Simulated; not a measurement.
# OMoK3, PBE with spin-orbit coupling: a self-consistent calculation at fixed positions

Program: an electronic-structure code (development build), plane waves with its own PAW datasets. The cell is a known structure type with other elements put in, at an estimated volume. It was generated, and needn't be a real material.

## Input

Lengths are in Å, energies in eV and positions fractional. Keys for the starting density, mixing and convergence are left out.

```yaml
crystal:
  lattice:
    - [4.948173, 0.0, 0.0]
    - [0.0, 4.948173, 0.0]
    - [0.0, 0.0, 4.948173]
  atoms:
    - { symbol: O, position: [0.0, 0.0, 0.0] }
    - { symbol: Mo, position: [0.5, 0.5, 0.5], spin: 2, spin_axis: [1.0, 0.0, 0.0] }
    - { symbol: K, position: [0.5, 0.0, 0.0] }
    - { symbol: K, position: [0.0, 0.5, 0.0] }
    - { symbol: K, position: [0.0, 0.0, 0.5] }
kpoints:
  mp_grid: { grid: [4, 4, 4], shift: [0.0, 0.0, 0.0] }
magnetization:
  noncollinear: true
  spin_orbit: true
scf:
  occupations: { method: fermi_dirac, width: 0.0363 }
hamiltonian:
  pseudopotentials: { kind: paw_fr }
  xc: pbe
basis:
  ecutwfc: 420
```

## Result

- Free energy: -10132.5281 eV per cell, -2026.5056 eV per atom (its zero depends on the PAW datasets)
- Energy extrapolated to zero smearing: -10132.5254 eV per cell
- Valence electrons: 47
- k-points at the start of the run: 18
- Spin: spinor wavefunctions
- Total spin moment of the cell: about (5.1, 0.0, 0.0) μB

Electrons near each atom are the smooth valence density's integral over a sphere (radii in Å: O 0.95, Mo 1.40, K 1.40). The spheres may overlap, only waves up to 11 Å⁻¹ are summed, and the values aren't ionic charges. The spin moments are the program's own, under a smooth weight round each atom that overlaps its neighbours', so an atom can show some of a neighbour's spin and they needn't add up to the total.

| Atom | Electrons | Spin moment (x, y, z), μB |
|---|---|---|
| O 1 | 5.60 | 0.05, 0.00, 0.00 |
| Mo 2 | 12.31 | 3.02, 0.00, 0.00 |
| K 3 | 7.98 | 0.03, 0.00, 0.00 |
| K 4 | 7.98 | 0.03, 0.00, 0.00 |
| K 5 | 7.98 | 0.03, 0.00, 0.00 |

Long-wave Fourier components of the smooth valence density, as its integral over the cell times exp(-iG·r), in electrons:

| h k l | d, Å | Re | Im |
|---|---|---|---|
| 0 0 1 | 4.948 | 1.78 | 0.00 |
| 0 1 0 | 4.948 | 1.78 | 0.00 |
| 1 0 0 | 4.948 | 1.78 | 0.00 |
| 0 1 1 | 3.499 | 8.32 | 0.00 |
| 0 1 -1 | 3.499 | 8.32 | 0.00 |
| 1 0 1 | 3.499 | 8.32 | 0.00 |
| 1 0 -1 | 3.499 | 8.32 | 0.00 |
| 1 1 0 | 3.499 | 8.32 | 0.00 |
| 1 -1 0 | 3.499 | 8.32 | 0.00 |
| 1 1 1 | 2.857 | -17.4 | 0.00 |
| 1 1 -1 | 2.857 | -17.4 | 0.00 |
| 1 -1 1 | 2.857 | -17.4 | 0.00 |
| 1 -1 -1 | 2.857 | -17.4 | 0.00 |
| 0 0 2 | 2.474 | 22.5 | 0.00 |

This state isn't known to be the ground state.
